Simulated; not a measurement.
# Pr2Ge3Tl5Bi, PBE: a self-consistent calculation at fixed positions

Program: an electronic-structure code (development build), plane waves with its own PAW datasets. The cell is a crystal's, with a point defect. It was generated, and needn't be a real material.

## Input

Lengths are in Å, energies in eV and positions fractional. Keys for the starting density, mixing and convergence are left out.

```yaml
crystal:
  lattice:
    - [8.5763, -0.054854, 0.091275]
    - [-4.335655, 7.576249, -0.126709]
    - [0.048872, -0.050124, 4.562188]
  atoms:
    - { symbol: Pr, position: [0.317825, 0.657766, 0.991711] }
    - { symbol: Pr, position: [0.671602, 0.3133, 0.97906] }
    - { symbol: Ge, position: [0.383141, 0.000441, 0.511849] }
    - { symbol: Ge, position: [0.636184, 0.617702, 0.485621] }
    - { symbol: Ge, position: [0.012407, 0.378039, 0.497056] }
    - { symbol: Tl, position: [0.722547, 0.019244, 0.486603] }
    - { symbol: Tl, position: [0.303727, 0.294133, 0.498098] }
    - { symbol: Tl, position: [0.969011, 0.692645, 0.46014] }
    - { symbol: Tl, position: [0.200146, 0.987299, 0.035596] }
    - { symbol: Tl, position: [0.814804, 0.811159, 0.037275] }
    - { symbol: Bi, position: [0.012269, 0.182864, 0.023691] }
kpoints:
  mp_grid: { grid: [3, 3, 4], shift: [0.5, 0.5, 0.5] }
magnetization:
  spin_polarized: false
scf:
  occupations: { method: fermi_dirac }
  lower_state_search: "off"
hamiltonian:
  pseudopotentials: { kind: paw }
  xc: pbe
basis:
  ecutwfc: 420
```

## Result

- Free energy: -96367.4058 eV per cell, -8760.6733 eV per atom (its zero depends on the PAW datasets)
- Energy extrapolated to zero smearing: -96366.7909 eV per cell
- Valence electrons: 148
- k-points at the start of the run: 18
- Spin: not polarised

Electrons near each atom are the smooth valence density's integral over a sphere (radii in Å: Pr 1.40, Ge 1.40, Tl 1.40, Bi 1.40). The spheres may overlap, only waves up to 11 Å⁻¹ are summed, and the values aren't ionic charges.

| Atom | Electrons |
|---|---|
| Pr 1 | 10.32 |
| Pr 2 | 10.33 |
| Ge 3 | 12.85 |
| Ge 4 | 12.90 |
| Ge 5 | 12.88 |
| Tl 6 | 11.38 |
| Tl 7 | 11.36 |
| Tl 8 | 11.42 |
| Tl 9 | 11.48 |
| Tl 10 | 11.54 |
| Bi 11 | 13.03 |

Long-wave Fourier components of the smooth valence density, as its integral over the cell times exp(-iG·r), in electrons:

| h k l | d, Å | Re | Im |
|---|---|---|---|
| 0 1 0 | 7.547 | 9.24 | -3.45 |
| 1 -1 0 | 7.495 | 8.63 | -0.64 |
| 1 0 0 | 7.416 | 11.9 | 1.07 |
| 0 0 1 | 4.561 | -16.9 | -8.09 |
| 1 -2 0 | 4.363 | -17.7 | -15.4 |
| 1 1 0 | 4.316 | -13.7 | -13.7 |
| 2 -1 0 | 4.287 | -6.01 | 20.0 |
| 1 -1 1 | 3.947 | 5.20 | -3.31 |
| 0 1 -1 | 3.941 | 6.91 | 2.86 |
| 1 0 1 | 3.898 | 11.4 | -8.99 |
| 1 0 -1 | 3.872 | 8.01 | 2.26 |
| 0 1 1 | 3.867 | 14.1 | -1.35 |
| 1 -1 -1 | 3.847 | 7.27 | 6.64 |
| 0 2 0 | 3.773 | -5.29 | -4.63 |

This state isn't known to be the ground state.
